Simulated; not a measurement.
# HoSi2, PBE: a self-consistent calculation at fixed positions

Program: an electronic-structure code (development build), plane waves with its own PAW datasets. The cell is a known structure type with other elements put in, then strained and with its atoms displaced. It was generated, and needn't be a real material.

## Input

Lengths are in Å, energies in eV and positions fractional. Keys for the starting density, mixing and convergence are left out.

```yaml
crystal:
  lattice:
    - [1.975823, 3.410009, -0.002351]
    - [-1.966522, 3.404639, 0.000284]
    - [-0.002864, -0.001297, 4.278119]
  atoms:
    - { symbol: Ho, position: [0.933758, 0.052659, 0.990859], spin: 4.0 }
    - { symbol: Si, position: [0.322296, 0.336128, 0.495152] }
    - { symbol: Si, position: [0.577386, 0.749491, 0.520991] }
kpoints:
  mp_grid: { grid: [5, 5, 4], shift: [0.5, 0.0, 0.0] }
magnetization:
  spin_polarized: true
scf:
  occupations: { method: cold, width: 0.2235 }
hamiltonian:
  pseudopotentials: { kind: paw }
  xc: pbe
basis:
  ecutwfc: 420
```

## Result

- Free energy: -12591.6755 eV per cell, -4197.2252 eV per atom (its zero depends on the PAW datasets)
- Energy extrapolated to zero smearing: -12591.6767 eV per cell
- Valence electrons: 29
- k-points at the start of the run: 51
- Spin: collinear
- Total spin moment of the cell: about 3.4 μB

Electrons near each atom are the smooth valence density's integral over a sphere (radii in Å: Ho 1.40, Si 1.40). The spheres may overlap, only waves up to 11 Å⁻¹ are summed, and the values aren't ionic charges. The spin moments are the program's own, from other spheres that don't overlap.

| Atom | Electrons | Spin moment, μB |
|---|---|---|
| Ho 1 | 18.92 | 3.52 |
| Si 2 | 3.83 | -0.01 |
| Si 3 | 3.83 | -0.01 |

Long-wave Fourier components of the smooth valence density, as its integral over the cell times exp(-iG·r), in electrons:

| h k l | d, Å | Re | Im |
|---|---|---|---|
| 0 0 1 | 4.278 | 12.1 | 1.18 |
| 1 0 0 | 3.417 | 11.4 | 5.27 |
| 0 1 0 | 3.408 | 13.1 | -4.57 |
| 1 1 0 | 3.407 | 13.0 | 1.18 |
| 1 0 -1 | 2.672 | 12.7 | 4.76 |
| 1 0 1 | 2.668 | 11.9 | 5.90 |
| 0 1 1 | 2.667 | 12.1 | -3.39 |
| 1 1 -1 | 2.666 | 13.0 | 0.41 |
| 0 1 -1 | 2.665 | 11.8 | -4.77 |
| 1 1 1 | 2.664 | 13.1 | 1.76 |
| 0 0 2 | 2.139 | 10.3 | 1.11 |
| 1 -1 0 | 1.971 | 6.70 | 6.21 |
| 2 1 0 | 1.970 | 8.05 | 4.41 |
| 1 2 0 | 1.966 | 8.80 | -2.21 |

This state isn't known to be the ground state. An open f shell has many self-consistent states, and a run often ends in a higher one.
